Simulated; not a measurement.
# Rh3Pa, r2SCAN with spin-orbit coupling: a self-consistent calculation at fixed positions

Program: an electronic-structure code (development build), plane waves with its own PAW datasets. The cell is strained, with displaced atoms. It was generated, and needn't be a real material.

## Input

Lengths are in Å, energies in eV and positions fractional. Keys for the starting density, mixing and convergence are left out.

```yaml
crystal:
  lattice:
    - [4.048246, 0.025654, 0.003024]
    - [0.025654, 4.05987, 0.017791]
    - [0.003024, 0.017791, 4.032709]
  atoms:
    - { symbol: Rh, position: [0.983317, 0.50459, 0.497278] }
    - { symbol: Rh, position: [0.496046, 0.005866, 0.479882] }
    - { symbol: Rh, position: [0.499344, 0.50074, 0.991646] }
    - { symbol: Pa, position: [0.994665, 0.007103, 0.0047] }
kpoints:
  mp_grid: { grid: [5, 5, 5], shift: [0.0, 0.0, 0.5] }
magnetization:
  noncollinear: true
  spin_orbit: true
scf:
  occupations: { method: methfessel_paxton, width: 0.2127 }
hamiltonian:
  pseudopotentials: { kind: paw_fr }
  xc: r2scan
basis:
  ecutwfc: 500
```

## Result

- Free energy: -32856.1162 eV per cell, -8214.0290 eV per atom (its zero depends on the PAW datasets)
- Energy extrapolated to zero smearing: -32856.1133 eV per cell
- Valence electrons: 64
- k-points at the start of the run: 63
- Spin: spinor wavefunctions, with every site's spin moment under 0.01 μB

Electrons near each atom are the smooth valence density's integral over a sphere (radii in Å: Rh 1.40, Pa 1.40). The spheres may overlap, only waves up to 11 Å⁻¹ are summed, and the values aren't ionic charges.

| Atom | Electrons |
|---|---|
| Rh 1 | 16.43 |
| Rh 2 | 16.44 |
| Rh 3 | 16.42 |
| Pa 4 | 9.87 |

Long-wave Fourier components of the smooth valence density, as its integral over the cell times exp(-iG·r), in electrons:

| h k l | d, Å | Re | Im |
|---|---|---|---|
| 0 1 0 | 4.059 | -5.91 | -0.37 |
| 1 0 0 | 4.048 | -5.98 | 1.23 |
| 0 0 1 | 4.033 | -5.83 | -1.41 |
| 1 1 0 | 2.885 | -6.04 | -0.71 |
| 0 1 1 | 2.874 | -6.03 | -1.88 |
| 1 0 1 | 2.859 | -6.09 | -0.26 |
| 1 0 -1 | 2.855 | -6.07 | -1.17 |
| 1 -1 0 | 2.849 | -5.96 | -1.57 |
| 0 1 -1 | 2.849 | -5.92 | 1.73 |
| 1 1 1 | 2.354 | 27.6 | 2.05 |
| 1 1 -1 | 2.338 | 27.3 | -1.05 |
| 1 -1 -1 | 2.332 | 27.2 | 0.34 |
| 1 -1 1 | 2.321 | 26.9 | 3.39 |
| 0 2 0 | 2.030 | 22.0 | -1.10 |

This state isn't known to be the ground state.
